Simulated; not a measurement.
# Zn12Sc, a composed functional: a self-consistent calculation at fixed positions

Program: an electronic-structure code (development build), plane waves with its own PAW datasets. The cell is disordered. It was generated, and needn't be a real material.

## Input

Lengths are in Å, energies in eV and positions fractional. Keys for the starting density, mixing and convergence are left out.

```yaml
crystal:
  lattice:
    - [5.962296, 0.722277, 0.840557]
    - [0.102192, 6.352817, -0.565171]
    - [-0.294242, 0.264515, 5.870033]
  atoms:
    - { symbol: Zn, position: [0.174108, 0.813044, 0.283571] }
    - { symbol: Zn, position: [0.498081, 0.026558, 0.250128] }
    - { symbol: Zn, position: [0.765195, 0.343102, 0.419311] }
    - { symbol: Zn, position: [0.316482, 0.406576, 0.471903] }
    - { symbol: Sc, position: [0.787776, 0.930649, 0.577643] }
    - { symbol: Zn, position: [0.751422, 0.67428, 0.187139] }
    - { symbol: Zn, position: [0.123269, 0.205589, 0.178798] }
    - { symbol: Zn, position: [0.995765, 0.222081, 0.786218] }
    - { symbol: Zn, position: [0.428778, 0.785376, 0.916775] }
    - { symbol: Zn, position: [0.779455, 0.562295, 0.76955] }
    - { symbol: Zn, position: [0.602598, 0.343246, 0.050508] }
    - { symbol: Zn, position: [0.395597, 0.155261, 0.78567] }
    - { symbol: Zn, position: [0.132396, 0.544031, 0.965919] }
kpoints:
  mp_grid: { grid: [3, 3, 3], shift: [0.5, 0.0, 0.5] }
magnetization:
  spin_polarized: false
scf:
  occupations: { method: fermi_dirac }
  lower_state_search: "off"
hamiltonian:
  pseudopotentials: { kind: paw }
  xc: { exchange: { pbe: 0.32, rpbe: 0.68 }, correlation: lyp }
basis:
  ecutwfc: 420
```

## Result

- Free energy: -42012.9664 eV per cell, -3231.7666 eV per atom (its zero depends on the PAW datasets)
- Energy extrapolated to zero smearing: -42012.8875 eV per cell
- Valence electrons: 155
- k-points at the start of the run: 14
- Spin: not polarised

Electrons near each atom are the smooth valence density's integral over a sphere (radii in Å: Zn 1.40, Sc 1.40). The spheres may overlap, only waves up to 11 Å⁻¹ are summed, and the values aren't ionic charges.

| Atom | Electrons |
|---|---|
| Zn 1 | 11.30 |
| Zn 2 | 11.48 |
| Zn 3 | 11.42 |
| Zn 4 | 11.15 |
| Sc 5 | 9.57 |
| Zn 6 | 11.43 |
| Zn 7 | 11.45 |
| Zn 8 | 11.52 |
| Zn 9 | 11.43 |
| Zn 10 | 11.61 |
| Zn 11 | 11.47 |
| Zn 12 | 11.48 |
| Zn 13 | 11.46 |

Long-wave Fourier components of the smooth valence density, as its integral over the cell times exp(-iG·r), in electrons:

| h k l | d, Å | Re | Im |
|---|---|---|---|
| 0 1 0 | 6.321 | -9.72 | -14.7 |
| 1 0 0 | 5.988 | -6.07 | 1.57 |
| 0 0 1 | 5.848 | 14.5 | -7.75 |
| 1 1 0 | 4.652 | -15.1 | -12.0 |
| 0 1 -1 | 4.419 | -13.3 | 12.1 |
| 1 0 1 | 4.412 | -9.26 | -6.09 |
| 0 1 1 | 4.176 | -0.94 | 1.11 |
| 1 -1 0 | 4.095 | -5.14 | -8.70 |
| 1 0 -1 | 3.988 | 0.28 | -12.1 |
| 1 1 1 | 3.707 | -2.72 | -21.3 |
| 1 1 -1 | 3.577 | -10.4 | -8.00 |
| 1 -1 1 | 3.534 | -19.7 | 1.06 |
| 1 -1 -1 | 3.200 | 1.56 | -6.64 |
| 0 2 0 | 3.160 | -15.2 | 2.63 |

This state isn't known to be the ground state.
